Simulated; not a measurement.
# Fe2Al4O8, a composed functional: a self-consistent calculation at fixed positions

Program: an electronic-structure code (development build), plane waves with its own PAW datasets. The cell is a slab in vacuum. It was generated, and needn't be a real material.

## Input

Lengths are in Å, energies in eV and positions fractional. Keys for the starting density, mixing and convergence are left out.

```yaml
crystal:
  lattice:
    - [5.660045, 0.0, 0.0]
    - [-2.811358, -9.185114, 0.0]
    - [0.0, 0.0, 18.95474993]
  atoms:
    - { symbol: Fe, position: [0.963298, 0.374533, 0.50798588] }
    - { symbol: Fe, position: [0.786014, 0.996971, 0.47598301] }
    - { symbol: Al, position: [0.24335, 0.926729, 0.55156359] }
    - { symbol: Al, position: [0.414394, 0.191432, 0.4905975] }
    - { symbol: Al, position: [0.396815, 0.688017, 0.48495362] }
    - { symbol: Al, position: [0.881335, 0.681834, 0.48879706] }
    - { symbol: O, position: [0.086307, 0.576871, 0.5253362] }
    - { symbol: O, position: [0.55621, 0.545785, 0.52003679] }
    - { symbol: O, position: [0.236587, 0.313216, 0.45723994] }
    - { symbol: O, position: [0.093774, 0.061281, 0.52552715] }
    - { symbol: O, position: [0.185165, 0.804443, 0.46968113] }
    - { symbol: O, position: [0.695411, 0.785697, 0.45155864] }
    - { symbol: O, position: [0.677792, 0.29892, 0.44843641] }
    - { symbol: O, position: [0.53411, 0.0476, 0.53342691] }
kpoints:
  mp_grid: { grid: [4, 2, 1], shift: [0.5, 0.0, 0.0] }
magnetization:
  spin_polarized: false
scf:
  occupations: { method: fermi_dirac }
  lower_state_search: "off"
hamiltonian:
  pseudopotentials: { kind: paw }
  xc:
    exchange: { pbe: { weight: 1.0, kappa: 0.783, mu: 0.1137 } }
    correlation: { pbe: { weight: 1.0, beta: 0.032 } }
efield:
  axis: 3
  dipole_correction: true
  amplitude: -0.285
basis:
  ecutwfc: 420
```

## Result

- Free energy: -15481.7184 eV per cell, -1105.8370 eV per atom (its zero depends on the PAW datasets)
- Energy extrapolated to zero smearing: -15481.3499 eV per cell
- Valence electrons: 92
- k-points at the start of the run: 4
- Spin: not polarised

Electrons near each atom are the smooth valence density's integral over a sphere (radii in Å: Fe 1.40, Al 1.40, O 0.95). The spheres may overlap, only waves up to 11 Å⁻¹ are summed, and the values aren't ionic charges.

| Atom | Electrons |
|---|---|
| Fe 1 | 15.59 |
| Fe 2 | 15.62 |
| Al 3 | 3.33 |
| Al 4 | 3.37 |
| Al 5 | 3.19 |
| Al 6 | 3.40 |
| O 7 | 5.71 |
| O 8 | 5.54 |
| O 9 | 5.48 |
| O 10 | 5.70 |
| O 11 | 5.78 |
| O 12 | 5.77 |
| O 13 | 5.59 |
| O 14 | 5.75 |

Long-wave Fourier components of the smooth valence density, as its integral over the cell times exp(-iG·r), in electrons:

| h k l | d, Å | Re | Im |
|---|---|---|---|
| 0 0 1 | 18.955 | -89.1 | -3.76 |
| 0 0 2 | 9.477 | 81.2 | 7.03 |
| 0 1 0 | 9.185 | 4.87 | -6.69 |
| 0 1 1 | 8.266 | -4.59 | 5.45 |
| 0 1 -1 | 8.266 | -4.49 | 7.78 |
| 0 1 2 | 6.596 | 3.55 | -3.89 |
| 0 1 -2 | 6.596 | 3.73 | -8.84 |
| 0 0 3 | 6.318 | -69.5 | -9.35 |
| 1 0 0 | 5.412 | 12.4 | 11.4 |
| 1 -1 0 | 5.406 | -7.14 | 14.4 |
| 0 1 3 | 5.206 | -1.89 | 1.94 |
| 0 1 -3 | 5.206 | -2.88 | 9.91 |
| 1 0 1 | 5.204 | -9.02 | -10.3 |
| 1 0 -1 | 5.204 | -16.0 | -12.0 |

This state isn't known to be the ground state.
